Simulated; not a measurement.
# La2, r2SCAN: a self-consistent calculation at fixed positions

Program: an electronic-structure code (development build), plane waves with its own PAW datasets. The cell is a known structure type with other elements put in, at an estimated volume. It was generated, and needn't be a real material.

## Input

Lengths are in Å, energies in eV and positions fractional. Keys for the starting density, mixing and convergence are left out.

```yaml
crystal:
  lattice:
    - [1.96467209, 3.28206438, -0.04756618]
    - [-1.94449695, 3.27041692, -0.02740401]
    - [-0.03197634, -0.0686468, 6.37234758]
  atoms:
    - { symbol: La, position: [0.335459, 0.309228, 0.239833] }
    - { symbol: La, position: [0.675816, 0.678541, 0.743774] }
kpoints:
  mp_grid: { grid: [5, 5, 3], shift: [0.5, 0.0, 0.5] }
magnetization:
  spin_polarized: false
scf:
  occupations: { method: fermi_dirac }
  lower_state_search: "off"
hamiltonian:
  pseudopotentials: { kind: paw }
  xc: r2scan
basis:
  ecutwfc: 500
```

## Result

- Free energy: -12529.2940 eV per cell, -6264.6470 eV per atom (its zero depends on the PAW datasets)
- Energy extrapolated to zero smearing: -12529.2240 eV per cell
- Valence electrons: 22
- k-points at the start of the run: 38
- Spin: not polarised

Electrons near each atom are the smooth valence density's integral over a sphere (radii in Å: La 1.40). The spheres may overlap, only waves up to 11 Å⁻¹ are summed, and the values aren't ionic charges.

| Atom | Electrons |
|---|---|
| La 1 | 8.19 |
| La 2 | 8.19 |

Long-wave Fourier components of the smooth valence density, as its integral over the cell times exp(-iG·r), in electrons:

| h k l | d, Å | Re | Im |
|---|---|---|---|
| 0 0 1 | 6.371 | 0.21 | 0.01 |
| 1 0 0 | 3.366 | -4.49 | 0.16 |
| 0 1 0 | 3.348 | -3.71 | -0.14 |
| 1 1 0 | 3.276 | -5.51 | -0.02 |
| 0 0 2 | 3.185 | -8.54 | -0.88 |
| 1 0 -1 | 3.001 | 6.76 | -0.59 |
| 0 1 -1 | 2.967 | 6.99 | -0.09 |
| 0 1 1 | 2.961 | -7.01 | -0.63 |
| 1 0 1 | 2.951 | -6.71 | -0.11 |
| 1 1 -1 | 2.940 | -6.01 | 0.29 |
| 1 1 1 | 2.887 | 5.73 | 0.31 |
| 1 0 -2 | 2.337 | 2.42 | -0.34 |
| 0 1 -2 | 2.311 | 1.99 | -0.13 |
| 1 1 -2 | 2.309 | 2.80 | -0.28 |

This state isn't known to be the ground state.
